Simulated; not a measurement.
# SeRb2Te6, r2SCAN: a self-consistent calculation at fixed positions

Program: an electronic-structure code (development build), plane waves with its own PAW datasets. The cell is a known structure type with other elements put in, then strained and with its atoms displaced. It was generated, and needn't be a real material.

## Input

Lengths are in Å, energies in eV and positions fractional. Keys for the starting density, mixing and convergence are left out.

```yaml
crystal:
  lattice:
    - [-0.029988, 5.17985, 5.305177]
    - [5.200914, 0.0352, 5.239989]
    - [5.217065, 5.130813, 0.019049]
  atoms:
    - { symbol: Se, position: [0.997818, 0.02395, 0.985339] }
    - { symbol: Rb, position: [0.271289, 0.245284, 0.273212] }
    - { symbol: Rb, position: [0.728447, 0.749629, 0.761574] }
    - { symbol: Te, position: [0.748551, 0.25149, 0.255882] }
    - { symbol: Te, position: [0.252887, 0.761413, 0.245919] }
    - { symbol: Te, position: [0.24998, 0.800035, 0.724579] }
    - { symbol: Te, position: [0.771723, 0.233011, 0.754074] }
    - { symbol: Te, position: [0.225899, 0.192657, 0.777123] }
    - { symbol: Te, position: [0.761356, 0.756661, 0.236185] }
kpoints:
  mp_grid: { grid: [3, 3, 3], shift: [0.5, 0.0, 0.5] }
magnetization:
  spin_polarized: false
scf:
  occupations: { method: fermi_dirac, width: 0.1025 }
  lower_state_search: "off"
hamiltonian:
  pseudopotentials: { kind: paw }
  xc: r2scan
basis:
  ecutwfc: 500
```

## Result

- Free energy: -53999.3510 eV per cell, -5999.9279 eV per atom (its zero depends on the PAW datasets)
- Energy extrapolated to zero smearing: -53999.2225 eV per cell
- Valence electrons: 130
- k-points at the start of the run: 14
- Spin: not polarised

Electrons near each atom are the smooth valence density's integral over a sphere (radii in Å: Se 1.40, Rb 1.40, Te 1.40). The spheres may overlap, only waves up to 11 Å⁻¹ are summed, and the values aren't ionic charges.

| Atom | Electrons |
|---|---|
| Se 1 | 16.04 |
| Rb 2 | 7.52 |
| Rb 3 | 7.50 |
| Te 4 | 14.07 |
| Te 5 | 14.04 |
| Te 6 | 14.12 |
| Te 7 | 14.19 |
| Te 8 | 14.50 |
| Te 9 | 14.04 |

Long-wave Fourier components of the smooth valence density, as its integral over the cell times exp(-iG·r), in electrons:

| h k l | d, Å | Re | Im |
|---|---|---|---|
| 1 0 0 | 6.068 | 16.9 | 0.24 |
| 1 1 1 | 6.023 | 22.9 | -0.18 |
| 0 0 1 | 5.992 | 15.1 | 0.95 |
| 0 1 0 | 5.968 | 26.2 | -1.84 |
| 1 1 0 | 5.262 | 27.6 | -12.7 |
| 0 1 1 | 5.224 | 26.4 | 6.58 |
| 1 0 1 | 5.137 | 26.5 | 6.53 |
| 1 0 -1 | 3.724 | 1.05 | -2.01 |
| 2 1 1 | 3.706 | 1.42 | -4.41 |
| 1 2 1 | 3.691 | 3.73 | -4.90 |
| 1 -1 0 | 3.667 | 0.79 | -2.28 |
| 1 1 2 | 3.658 | -0.12 | 3.12 |
| 0 1 -1 | 3.647 | 0.49 | -10.7 |
| 2 1 0 | 3.187 | 2.94 | -2.91 |

This state isn't known to be the ground state.
